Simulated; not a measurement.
# Mo2Ru2B2, r2SCAN0: a self-consistent calculation at fixed positions

Program: an electronic-structure code (development build), plane waves with its own PAW datasets. The cell is a known structure type with other elements put in, at an estimated volume. It was generated, and needn't be a real material.

## Input

Lengths are in Å, energies in eV and positions fractional. Keys for the starting density, mixing and convergence are left out.

```yaml
crystal:
  lattice:
    - [3.182965, 0.0, 0.0]
    - [1.591483, -6.926659, 0.0]
    - [0.0, 0.0, -3.078482]
  atoms:
    - { symbol: Mo, position: [0.41052, 0.17896, 0.75] }
    - { symbol: Mo, position: [0.58948, 0.82104, 0.25] }
    - { symbol: Ru, position: [0.19849, 0.60302, 0.75] }
    - { symbol: Ru, position: [0.80151, 0.39698, 0.25] }
    - { symbol: B, position: [0.9662, 0.0676, 0.25] }
    - { symbol: B, position: [0.0338, 0.9324, 0.75] }
kpoints:
  mp_grid: { grid: [4, 2, 4], shift: [0, 0, 0] }
magnetization:
  spin_polarized: false
scf:
  occupations: { method: fermi_dirac }
hamiltonian:
  pseudopotentials: { kind: paw }
  xc: r2scan0
basis:
  ecutwfc: 500
```

## Result

The hybrid ran on the mesh above. Its free energy and density were then corrected to a 6×3×6 mesh, by adding the change that an r2SCAN run showed between the two meshes.

- Free energy: -22024.7553 eV per cell, -3670.7926 eV per atom (its zero depends on the PAW datasets)
- Valence electrons: 66
- k-points at the start of the run: 18
- Spin: not polarised

Electrons near each atom are the smooth valence density's integral over a sphere (radii in Å: Mo 1.40, Ru 1.40, B 1.15). The spheres may overlap, only waves up to 11 Å⁻¹ are summed, and the values aren't ionic charges.

| Atom | Electrons |
|---|---|
| Mo 1 | 13.00 |
| Mo 2 | 13.00 |
| Ru 3 | 15.49 |
| Ru 4 | 15.49 |
| B 5 | 3.40 |
| B 6 | 3.40 |

Long-wave Fourier components of the smooth valence density, as its integral over the cell times exp(-iG·r), in electrons:

| h k l | d, Å | Re | Im |
|---|---|---|---|
| 0 1 0 | 6.927 | -7.68 | 0.00 |
| 0 2 0 | 3.463 | -2.92 | 0.00 |
| 1 1 0 | 3.102 | -4.27 | 0.00 |
| 1 0 0 | 3.102 | -4.27 | 0.00 |
| 0 1 1 | 2.813 | 0.84 | 0.00 |
| 0 1 -1 | 2.813 | -0.84 | 0.00 |
| 1 2 0 | 2.621 | -10.6 | 0.00 |
| 1 -1 0 | 2.621 | -10.6 | 0.00 |
| 0 3 0 | 2.309 | -4.90 | 0.00 |
| 0 2 1 | 2.301 | 21.0 | 0.00 |
| 0 2 -1 | 2.301 | -21.0 | 0.00 |
| 1 1 1 | 2.185 | -18.1 | 0.00 |
| 1 1 -1 | 2.185 | 18.1 | 0.00 |
| 1 0 1 | 2.185 | 18.1 | 0.00 |

This state isn't known to be the ground state.
